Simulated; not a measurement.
# S4InTe, PBEsol: a self-consistent calculation at fixed positions

Program: an electronic-structure code (development build), plane waves with its own PAW datasets. The cell is a known structure type with other elements put in, at an estimated volume. It was generated, and needn't be a real material.

## Input

Lengths are in Å, energies in eV and positions fractional. Keys for the starting density, mixing and convergence are left out.

```yaml
crystal:
  lattice:
    - [0.0, 5.866348, 0.0]
    - [5.866348, 0.0, 0.0]
    - [2.933174, 2.933174, -4.725003]
  atoms:
    - { symbol: S, position: [0.3691, 0.4359, 0.7396] }
    - { symbol: S, position: [0.5641, 0.1087, 0.2604] }
    - { symbol: S, position: [0.8913, 0.8245, 0.7396] }
    - { symbol: S, position: [0.1755, 0.6309, 0.2604] }
    - { symbol: In, position: [0.0, 0.0, 0.0] }
    - { symbol: Te, position: [0.25, 0.75, 0.5] }
kpoints:
  mp_grid: { grid: [4, 4, 4], shift: [0.0, 0.0, 0.5] }
magnetization:
  spin_polarized: false
scf:
  occupations: { method: fermi_dirac }
  lower_state_search: "off"
hamiltonian:
  pseudopotentials: { kind: paw }
  xc: pbesol
basis:
  ecutwfc: 420
```

## Result

- Free energy: -15963.3089 eV per cell, -2660.5515 eV per atom (its zero depends on the PAW datasets)
- Energy extrapolated to zero smearing: -15963.2458 eV per cell
- Valence electrons: 53
- k-points at the start of the run: 12
- Spin: not polarised

Electrons near each atom are the smooth valence density's integral over a sphere (radii in Å: S 1.32, In 1.40, Te 1.40). The spheres may overlap, only waves up to 11 Å⁻¹ are summed, and the values aren't ionic charges.

| Atom | Electrons |
|---|---|
| S 1 | 5.49 |
| S 2 | 5.49 |
| S 3 | 5.49 |
| S 4 | 5.49 |
| In 5 | 11.47 |
| Te 6 | 15.06 |

Long-wave Fourier components of the smooth valence density, as its integral over the cell times exp(-iG·r), in electrons:

| h k l | d, Å | Re | Im |
|---|---|---|---|
| 0 1 0 | 4.984 | 8.56 | 15.3 |
| 0 1 1 | 4.984 | 8.56 | -15.3 |
| 1 0 0 | 4.984 | 8.56 | -15.3 |
| 1 0 1 | 4.984 | 8.56 | 15.3 |
| 0 0 1 | 4.725 | -3.50 | 0.00 |
| 1 1 1 | 4.148 | -2.42 | 0.00 |
| 1 -1 0 | 4.148 | -2.42 | 0.00 |
| 1 1 0 | 3.117 | 17.3 | 10.4 |
| 1 1 2 | 3.117 | 17.3 | -10.4 |
| 1 -1 1 | 3.117 | 17.3 | 10.4 |
| 1 -1 -1 | 3.117 | 17.3 | -10.4 |
| 0 2 1 | 2.933 | 7.72 | 0.00 |
| 2 0 1 | 2.933 | 7.72 | 0.00 |
| 0 1 2 | 2.775 | 7.95 | 7.27 |

This state isn't known to be the ground state.
